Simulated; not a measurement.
# Se2CrKPBO4, PBE +U: a self-consistent calculation at fixed positions

Program: an electronic-structure code (development build), plane waves with its own PAW datasets. The cell is a stack of two films. It was generated, and needn't be a real material.

## Input

Lengths are in Å, energies in eV and positions fractional. Keys for the starting density, mixing and convergence are left out.

```yaml
crystal:
  lattice:
    - [4.011637, -8.0e-06, 1.7e-05]
    - [-2.005825, 3.579161, 3.2e-05]
    - [4.5e-05, 0.000117, 10.433147]
  atoms:
    - { symbol: Se, position: [0.71402, 0.149568, 0.497769] }
    - { symbol: Se, position: [0.039799, 0.8133, 0.282077] }
    - { symbol: Cr, position: [0.373434, 0.48632, 0.388887] }
    - { symbol: K, position: [0.709545, 0.152142, 0.095142] }
    - { symbol: P, position: [0.388564, 0.483397, 0.770154] }
    - { symbol: B, position: [0.075343, 0.834321, 0.670823] }
    - { symbol: O, position: [0.517492, 0.448288, 0.927361] }
    - { symbol: O, position: [0.701502, 0.586016, 0.659484] }
    - { symbol: O, position: [0.080226, 0.145733, 0.715512] }
    - { symbol: O, position: [0.260237, 0.74823, 0.767043] }
kpoints:
  mp_grid: { grid: [5, 5, 2], shift: [0.0, 0.0, 0.5] }
magnetization:
  spin_polarized: true
scf:
  occupations: { method: gaussian, width: 0.0178 }
hamiltonian:
  pseudopotentials: { kind: paw }
  xc: pbe
  hubbard:
    projectors: atomic
    sites: [{ species: Cr, l: d, u: 3.96, j: 0.9 }]
basis:
  ecutwfc: 420
```

## Result

- Free energy: -19033.9921 eV per cell, -1903.3992 eV per atom (its zero depends on the PAW datasets)
- Energy extrapolated to zero smearing: -19033.9921 eV per cell
- Valence electrons: 87
- k-points at the start of the run: 25
- Spin: collinear
- Total spin moment of the cell: about 3.0 μB

Electrons near each atom are the smooth valence density's integral over a sphere (radii in Å: Se 1.40, Cr 1.40, K 1.40, P 1.39, B 1.15, O 0.95). The spheres may overlap, only waves up to 11 Å⁻¹ are summed, and the values aren't ionic charges. The spin moments are the program's own, from other spheres that don't overlap.

| Atom | Electrons | Spin moment, μB |
|---|---|---|
| Se 1 | 15.05 | -0.24 |
| Se 2 | 15.12 | -0.20 |
| Cr 3 | 13.15 | 3.20 |
| K 4 | 7.91 | -0.01 |
| P 5 | 9.85 | 0.00 |
| B 6 | 5.48 | 0.01 |
| O 7 | 5.62 | 0.00 |
| O 8 | 6.10 | -0.01 |
| O 9 | 6.25 | 0.00 |
| O 10 | 6.24 | 0.00 |

Eigenvalues of the Hubbard occupation matrices (spin up; spin down):

- Cr 3 3d: 0.70 0.75 0.99 0.99 0.99; 0.08 0.09 0.09 0.36 0.39

Long-wave Fourier components of the smooth valence density, as its integral over the cell times exp(-iG·r), in electrons:

| h k l | d, Å | Re | Im |
|---|---|---|---|
| 0 0 1 | 10.433 | -21.0 | -2.80 |
| 0 0 2 | 5.217 | -7.68 | 8.48 |
| 0 1 0 | 3.579 | -2.42 | -1.20 |
| 1 -1 0 | 3.500 | 2.65 | -1.75 |
| 1 0 0 | 3.500 | -2.43 | 2.92 |
| 0 0 3 | 3.478 | 6.56 | -9.98 |
| 0 1 1 | 3.385 | 3.49 | -1.68 |
| 0 1 -1 | 3.385 | -4.71 | 6.12 |
| 1 0 1 | 3.318 | -0.14 | -8.36 |
| 1 -1 -1 | 3.318 | 5.47 | -7.91 |
| 1 -1 1 | 3.318 | -3.49 | -2.83 |
| 1 0 -1 | 3.318 | -0.98 | 2.99 |
| 0 1 2 | 2.951 | -5.32 | -34.7 |
| 0 1 -2 | 2.951 | 4.77 | -11.0 |

This state isn't known to be the ground state.
